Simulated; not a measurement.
# NdV2Si2, PBE: a self-consistent calculation at fixed positions

Program: an electronic-structure code (development build), plane waves with its own PAW datasets. The cell is a known structure type with other elements put in, then strained and with its atoms displaced. It was generated, and needn't be a real material.

## Input

Lengths are in Å, energies in eV and positions fractional. Keys for the starting density, mixing and convergence are left out.

```yaml
crystal:
  lattice:
    - [4.184968, -0.019348, 0.005542]
    - [-2.10924, 3.634864, 0.002254]
    - [0.008867, 0.009284, 6.696991]
  atoms:
    - { symbol: Nd, position: [0.999034, 0.001444, 0.999074] }
    - { symbol: V, position: [0.332753, 0.659678, 0.635994] }
    - { symbol: V, position: [0.67345, 0.345927, 0.368219] }
    - { symbol: Si, position: [0.334015, 0.664311, 0.26229] }
    - { symbol: Si, position: [0.665187, 0.329179, 0.746408] }
kpoints:
  mp_grid: { grid: [5, 5, 3], shift: [0.0, 0.5, 0.0] }
magnetization:
  spin_polarized: false
scf:
  occupations: { method: fermi_dirac }
  lower_state_search: "off"
hamiltonian:
  pseudopotentials: { kind: paw }
  xc: pbe
basis:
  ecutwfc: 420
```

## Result

- Free energy: -14426.6424 eV per cell, -2885.3285 eV per atom (its zero depends on the PAW datasets)
- Energy extrapolated to zero smearing: -14426.3285 eV per cell
- Valence electrons: 48
- k-points at the start of the run: 38
- Spin: not polarised

Electrons near each atom are the smooth valence density's integral over a sphere (radii in Å: Nd 1.40, V 1.40, Si 1.40). The spheres may overlap, only waves up to 11 Å⁻¹ are summed, and the values aren't ionic charges.

| Atom | Electrons |
|---|---|
| Nd 1 | 11.55 |
| V 2 | 12.06 |
| V 3 | 12.05 |
| Si 4 | 3.56 |
| Si 5 | 3.56 |

Long-wave Fourier components of the smooth valence density, as its integral over the cell times exp(-iG·r), in electrons:

| h k l | d, Å | Re | Im |
|---|---|---|---|
| 0 0 1 | 6.697 | -4.20 | 0.29 |
| 1 -1 0 | 3.639 | -2.45 | 0.17 |
| 0 1 0 | 3.625 | -4.07 | 0.07 |
| 1 0 0 | 3.610 | -2.72 | 0.22 |
| 0 0 2 | 3.349 | 2.56 | 0.31 |
| 1 -1 1 | 3.199 | 3.29 | 0.13 |
| 1 -1 -1 | 3.196 | 21.6 | 0.24 |
| 0 1 1 | 3.192 | 4.95 | 0.10 |
| 0 1 -1 | 3.184 | 21.9 | -0.30 |
| 1 0 1 | 3.183 | 21.6 | -0.41 |
| 1 0 -1 | 3.173 | 3.44 | 0.11 |
| 1 -1 2 | 2.465 | 18.3 | -0.27 |
| 0 1 2 | 2.463 | 17.7 | -0.56 |
| 1 -1 -2 | 2.463 | -6.10 | -0.25 |

This state isn't known to be the ground state.
